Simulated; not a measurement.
# Cs4F8Ca2As2, PBE: a self-consistent calculation at fixed positions

Program: an electronic-structure code (development build), plane waves with its own PAW datasets. The cell is a known structure type with other elements put in, then strained and with its atoms displaced. It was generated, and needn't be a real material.

## Input

Lengths are in Å, energies in eV and positions fractional. Keys for the starting density, mixing and convergence are left out.

```yaml
crystal:
  lattice:
    - [8.806615, 0.072344, 0.064593]
    - [0.053828, 6.445128, 0.01676]
    - [-0.175439, 0.014646, 6.390835]
  atoms:
    - { symbol: Cs, position: [0.503943, 0.754304, 0.317802] }
    - { symbol: Cs, position: [0.483374, 0.237661, 0.682037] }
    - { symbol: F, position: [0.176572, 0.753316, 0.024375] }
    - { symbol: F, position: [0.831155, 0.265199, 0.96024] }
    - { symbol: Cs, position: [0.191746, 0.239066, 0.153883] }
    - { symbol: Cs, position: [0.82325, 0.744728, 0.827804] }
    - { symbol: Ca, position: [0.008271, 0.75202, 0.366935] }
    - { symbol: Ca, position: [0.982276, 0.254895, 0.634644] }
    - { symbol: F, position: [0.162632, 0.502831, 0.647867] }
    - { symbol: F, position: [0.818805, 0.023741, 0.368415] }
    - { symbol: F, position: [0.845887, 0.468207, 0.339409] }
    - { symbol: F, position: [0.165025, 0.950797, 0.658948] }
    - { symbol: F, position: [0.437182, 0.748494, 0.77295] }
    - { symbol: F, position: [0.563486, 0.249562, 0.216743] }
    - { symbol: As, position: [0.221979, 0.741612, 0.796361] }
    - { symbol: As, position: [0.739458, 0.254546, 0.225084] }
kpoints:
  mp_grid: { grid: [2, 3, 3], shift: [0.5, 0.5, 0.5] }
magnetization:
  spin_polarized: false
scf:
  occupations: { method: fermi_dirac }
  lower_state_search: "off"
hamiltonian:
  pseudopotentials: { kind: paw }
  xc: pbe
basis:
  ecutwfc: 420
```

## Result

- Free energy: -42488.1792 eV per cell, -2655.5112 eV per atom (its zero depends on the PAW datasets)
- Energy extrapolated to zero smearing: -42487.9728 eV per cell
- Valence electrons: 142
- k-points at the start of the run: 9
- Spin: not polarised

Electrons near each atom are the smooth valence density's integral over a sphere (radii in Å: Cs 1.40, F 0.96, Ca 1.40, As 1.40). The spheres may overlap, only waves up to 11 Å⁻¹ are summed, and the values aren't ionic charges.

| Atom | Electrons |
|---|---|
| Cs 1 | 6.70 |
| Cs 2 | 6.71 |
| F 3 | 7.01 |
| F 4 | 6.72 |
| Cs 5 | 6.71 |
| Cs 6 | 6.73 |
| Ca 7 | 8.50 |
| Ca 8 | 8.48 |
| F 9 | 6.76 |
| F 10 | 6.75 |
| F 11 | 6.77 |
| F 12 | 6.85 |
| F 13 | 6.71 |
| F 14 | 6.97 |
| As 15 | 16.94 |
| As 16 | 16.29 |

Long-wave Fourier components of the smooth valence density, as its integral over the cell times exp(-iG·r), in electrons:

| h k l | d, Å | Re | Im |
|---|---|---|---|
| 1 0 0 | 8.804 | 18.0 | -0.10 |
| 0 1 0 | 6.444 | -1.15 | -0.13 |
| 0 0 1 | 6.392 | -4.21 | 1.22 |
| 1 1 0 | 5.242 | 32.7 | 2.97 |
| 1 0 -1 | 5.223 | -41.8 | -6.96 |
| 1 -1 0 | 5.159 | -36.9 | -3.25 |
| 1 0 1 | 5.124 | 29.1 | 1.23 |
| 0 1 1 | 4.550 | -26.4 | 0.43 |
| 0 1 -1 | 4.527 | 24.3 | 1.41 |
| 2 0 0 | 4.402 | -16.2 | -3.44 |
| 1 1 -1 | 4.069 | 3.12 | -1.26 |
| 1 -1 -1 | 4.046 | -0.06 | -3.20 |
| 1 1 1 | 4.038 | 16.7 | -1.36 |
| 1 -1 1 | 3.984 | -17.9 | -2.61 |

This state isn't known to be the ground state.
